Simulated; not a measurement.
# VHf3F6, a composed functional: a self-consistent calculation at fixed positions

Program: an electronic-structure code (development build), plane waves with its own PAW datasets. The cell is a known structure type with other elements put in, at an estimated volume. It was generated, and needn't be a real material.

## Input

Lengths are in Å, energies in eV and positions fractional. Keys for the starting density, mixing and convergence are left out.

```yaml
crystal:
  lattice:
    - [0.0, 5.62006254, 0.0]
    - [2.8126784, -2.81003178, 3.97409443]
    - [2.8126784, 2.81003178, -3.97409443]
  atoms:
    - { symbol: V, position: [0.0, 0.0, 0.0] }
    - { symbol: Hf, position: [0.5, 0.5, 0.5] }
    - { symbol: Hf, position: [0.7515, 0.2515, 0.7485] }
    - { symbol: Hf, position: [0.2485, 0.7485, 0.2515] }
    - { symbol: F, position: [0.2192, 0.2192, 0.7808] }
    - { symbol: F, position: [0.7808, 0.7808, 0.2192] }
    - { symbol: F, position: [0.2166, 0.2335, 0.2335] }
    - { symbol: F, position: [0.7834, 0.7665, 0.7665] }
    - { symbol: F, position: [0.7834, 0.2335, 0.2335] }
    - { symbol: F, position: [0.2166, 0.7665, 0.7665] }
kpoints:
  mp_grid: { grid: [4, 4, 4], shift: [0.0, 0.0, 0.0] }
magnetization:
  spin_polarized: false
scf:
  occupations: { method: gaussian, width: 0.024 }
  lower_state_search: "off"
hamiltonian:
  pseudopotentials: { kind: paw }
  xc:
    exchange: { pbe: { weight: 1.0, kappa: 0.835, mu: 0.2351 } }
    correlation: pbe
total_charge: -2
basis:
  ecutwfc: 420
```

## Result

- Free energy: -54966.5741 eV per cell, -5496.6574 eV per atom (its zero depends on the PAW datasets)
- Energy extrapolated to zero smearing: -54966.5701 eV per cell
- Valence electrons: 135
- k-points at the start of the run: 18
- Spin: not polarised

Electrons near each atom are the smooth valence density's integral over a sphere (radii in Å: V 1.40, Hf 1.40, F 0.96). The spheres may overlap, only waves up to 11 Å⁻¹ are summed, and the values aren't ionic charges.

| Atom | Electrons |
|---|---|
| V 1 | 15.60 |
| Hf 2 | 24.37 |
| Hf 3 | 24.07 |
| Hf 4 | 24.07 |
| F 5 | 6.87 |
| F 6 | 6.87 |
| F 7 | 6.85 |
| F 8 | 6.85 |
| F 9 | 6.85 |
| F 10 | 6.85 |

Long-wave Fourier components of the smooth valence density, as its integral over the cell times exp(-iG·r), in electrons:

| h k l | d, Å | Re | Im |
|---|---|---|---|
| 0 1 0 | 4.592 | -6.38 | 0.00 |
| 0 0 1 | 4.592 | -6.38 | 0.00 |
| 1 0 0 | 4.589 | -3.09 | 0.00 |
| 1 -1 1 | 4.589 | -3.09 | 0.00 |
| 1 0 1 | 3.976 | 2.11 | 0.00 |
| 1 -1 0 | 3.976 | 2.11 | 0.00 |
| 0 1 -1 | 3.974 | 2.48 | 0.00 |
| 0 1 1 | 2.813 | 48.1 | 0.00 |
| 1 0 -1 | 2.811 | 48.8 | 0.00 |
| 1 1 0 | 2.811 | 48.8 | 0.00 |
| 1 -2 1 | 2.811 | 48.8 | 0.00 |
| 1 -1 2 | 2.811 | 48.8 | 0.00 |
| 2 -1 1 | 2.810 | 49.4 | 0.00 |
| 1 0 2 | 2.398 | -9.25 | 0.00 |

This state isn't known to be the ground state.
